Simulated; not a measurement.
# Cu4Sc4O8, PBE +U: a self-consistent calculation at fixed positions

Program: an electronic-structure code (development build), plane waves with its own PAW datasets. The cell matches entry 4000162 of the Crystallography Open Database, at 0.964 times its volume per atom.

## Input

Lengths are in Å, energies in eV and positions fractional. Keys for the starting density, mixing and convergence are left out.

```yaml
crystal:
  lattice:
    - [1.58952865, 2.75314147, 0.0]
    - [-1.58952865, 2.75314147, 11.26628195]
    - [3.1790573, 0.0, 11.26628195]
  atoms:
    - { symbol: Cu, position: [0.375, 0.2917, 0.9583] }
    - { symbol: Cu, position: [0.875, 0.7917, 0.4583] }
    - { symbol: Cu, position: [0.12495, 0.20835, 0.54165] }
    - { symbol: Cu, position: [0.62495, 0.70835, 0.04165] }
    - { symbol: Sc, position: [0.0, 0.0, 0.0] }
    - { symbol: Sc, position: [0.5, 0.5, 0.5] }
    - { symbol: Sc, position: [0.25, 0.75, 0.75] }
    - { symbol: Sc, position: [0.75, 0.25, 0.25] }
    - { symbol: O, position: [0.455235, 0.211465, 0.878065] }
    - { symbol: O, position: [0.955235, 0.711465, 0.378065] }
    - { symbol: O, position: [0.205185, 0.128115, 0.461415] }
    - { symbol: O, position: [0.705185, 0.628115, 0.961415] }
    - { symbol: O, position: [0.294765, 0.371935, 0.038535] }
    - { symbol: O, position: [0.794765, 0.871935, 0.538535] }
    - { symbol: O, position: [0.044815, 0.288585, 0.621885] }
    - { symbol: O, position: [0.544815, 0.788585, 0.121885] }
kpoints:
  mp_grid: { grid: [6, 4, 4], shift: [0.0, 0.0, 0.0] }
magnetization:
  spin_polarized: false
scf:
  occupations: { method: fermi_dirac }
hamiltonian:
  pseudopotentials: { kind: paw }
  xc: pbe
  hubbard:
    projectors: all-electron-ortho-atomic
    sites: [{ species: Cu, l: d, u_eff: 1.48 }]
basis:
  ecutwfc: 420
```

## Result

- Free energy: -39600.3883 eV per cell, -2475.0243 eV per atom (its zero depends on the PAW datasets)
- Energy extrapolated to zero smearing: -39600.3883 eV per cell
- Valence electrons: 168
- k-points at the start of the run: 52
- Spin: not polarised

Electrons near each atom are the smooth valence density's integral over a sphere (radii in Å: Cu 1.40, Sc 1.40, O 0.95). The spheres may overlap, only waves up to 11 Å⁻¹ are summed, and the values aren't ionic charges.

| Atom | Electrons |
|---|---|
| Cu 1 | 19.17 |
| Cu 2 | 19.17 |
| Cu 3 | 19.17 |
| Cu 4 | 19.17 |
| Sc 5 | 10.11 |
| Sc 6 | 10.11 |
| Sc 7 | 10.11 |
| Sc 8 | 10.11 |
| O 9 | 5.81 |
| O 10 | 5.81 |
| O 11 | 5.81 |
| O 12 | 5.81 |
| O 13 | 5.81 |
| O 14 | 5.81 |
| O 15 | 5.81 |
| O 16 | 5.81 |

Eigenvalues of the Hubbard occupation matrices (for one spin):

- Cu 1 3d: 0.85 0.99 0.99 1.00 1.00
- Cu 2 3d: 0.85 0.99 0.99 1.00 1.00
- Cu 3 3d: 0.85 0.99 0.99 1.00 1.00
- Cu 4 3d: 0.85 0.99 0.99 1.00 1.00

Long-wave Fourier components of the smooth valence density, as its integral over the cell times exp(-iG·r), in electrons:

| h k l | d, Å | Re | Im |
|---|---|---|---|
| 0 2 2 | 5.633 | -14.3 | 0.00 |
| 0 4 4 | 2.817 | 59.1 | 0.00 |
| 1 0 1 | 2.753 | -21.6 | -0.01 |
| 0 1 -1 | 2.753 | -21.6 | 0.01 |
| 1 1 0 | 2.753 | -21.6 | 0.00 |
| 0 0 2 | 2.674 | 62.9 | 0.02 |
| 0 2 0 | 2.674 | -62.9 | 0.02 |
| 1 1 2 | 2.674 | -62.9 | -0.02 |
| 1 -1 0 | 2.674 | 62.9 | 0.02 |
| 1 0 -1 | 2.674 | -62.9 | 0.00 |
| 1 2 1 | 2.674 | 62.9 | 0.00 |
| 1 2 3 | 2.474 | 40.7 | 0.01 |
| 1 -2 -1 | 2.474 | 40.7 | 0.00 |
| 0 1 3 | 2.474 | 40.7 | 0.01 |

This state isn't known to be the ground state.
